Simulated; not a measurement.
# F6ZrTl2Mo, r2SCAN: a self-consistent calculation at fixed positions

Program: an electronic-structure code (development build), plane waves with its own PAW datasets. The cell is a known structure type with other elements put in, at an estimated volume. It was generated, and needn't be a real material.

## Input

Lengths are in Å, energies in eV and positions fractional. Keys for the starting density, mixing and convergence are left out.

```yaml
crystal:
  lattice:
    - [0.0, 4.27022525, 4.27022525]
    - [4.27022525, 0.0, 4.27022525]
    - [4.27022525, 4.27022525, 0.0]
  atoms:
    - { symbol: F, position: [0.773, 0.227, 0.227] }
    - { symbol: F, position: [0.227, 0.773, 0.227] }
    - { symbol: F, position: [0.227, 0.773, 0.773] }
    - { symbol: F, position: [0.773, 0.227, 0.773] }
    - { symbol: F, position: [0.227, 0.227, 0.773] }
    - { symbol: F, position: [0.773, 0.773, 0.227] }
    - { symbol: Zr, position: [0.5, 0.5, 0.5] }
    - { symbol: Tl, position: [0.25, 0.25, 0.25] }
    - { symbol: Tl, position: [0.75, 0.75, 0.75] }
    - { symbol: Mo, position: [0.0, 0.0, 0.0] }
kpoints:
  mp_grid: { grid: [4, 4, 4], shift: [0.0, 0.0, 0.0] }
magnetization:
  spin_polarized: false
scf:
  occupations: { method: fermi_dirac }
  lower_state_search: "off"
hamiltonian:
  pseudopotentials: { kind: paw }
  xc: r2scan
basis:
  ecutwfc: 500
```

## Result

- Free energy: -36939.6744 eV per cell, -3693.9674 eV per atom (its zero depends on the PAW datasets)
- Energy extrapolated to zero smearing: -36939.4916 eV per cell
- Valence electrons: 94
- k-points at the start of the run: 8
- Spin: not polarised

Electrons near each atom are the smooth valence density's integral over a sphere (radii in Å: F 0.96, Zr 1.40, Tl 1.40, Mo 1.40). The spheres may overlap, only waves up to 11 Å⁻¹ are summed, and the values aren't ionic charges.

| Atom | Electrons |
|---|---|
| F 1 | 6.78 |
| F 2 | 6.78 |
| F 3 | 6.78 |
| F 4 | 6.78 |
| F 5 | 6.78 |
| F 6 | 6.78 |
| Zr 7 | 9.85 |
| Tl 8 | 11.19 |
| Tl 9 | 11.19 |
| Mo 10 | 13.61 |

Long-wave Fourier components of the smooth valence density, as its integral over the cell times exp(-iG·r), in electrons:

| h k l | d, Å | Re | Im |
|---|---|---|---|
| 0 0 1 | 4.931 | 7.62 | 0.00 |
| 0 1 0 | 4.931 | 7.62 | 0.00 |
| 1 0 0 | 4.931 | 7.62 | 0.00 |
| 1 1 1 | 4.931 | 7.62 | 0.00 |
| 0 1 1 | 4.270 | 12.6 | 0.00 |
| 1 0 1 | 4.270 | 12.6 | 0.00 |
| 1 1 0 | 4.270 | 12.6 | 0.00 |
| 0 1 -1 | 3.019 | 17.6 | 0.00 |
| 1 0 -1 | 3.019 | 17.6 | 0.00 |
| 1 1 2 | 3.019 | 17.6 | 0.00 |
| 1 -1 0 | 3.019 | 17.6 | 0.00 |
| 1 2 1 | 3.019 | 17.6 | 0.00 |
| 2 1 1 | 3.019 | 17.6 | 0.00 |
| 0 1 2 | 2.575 | 0.31 | 0.00 |

This state isn't known to be the ground state.
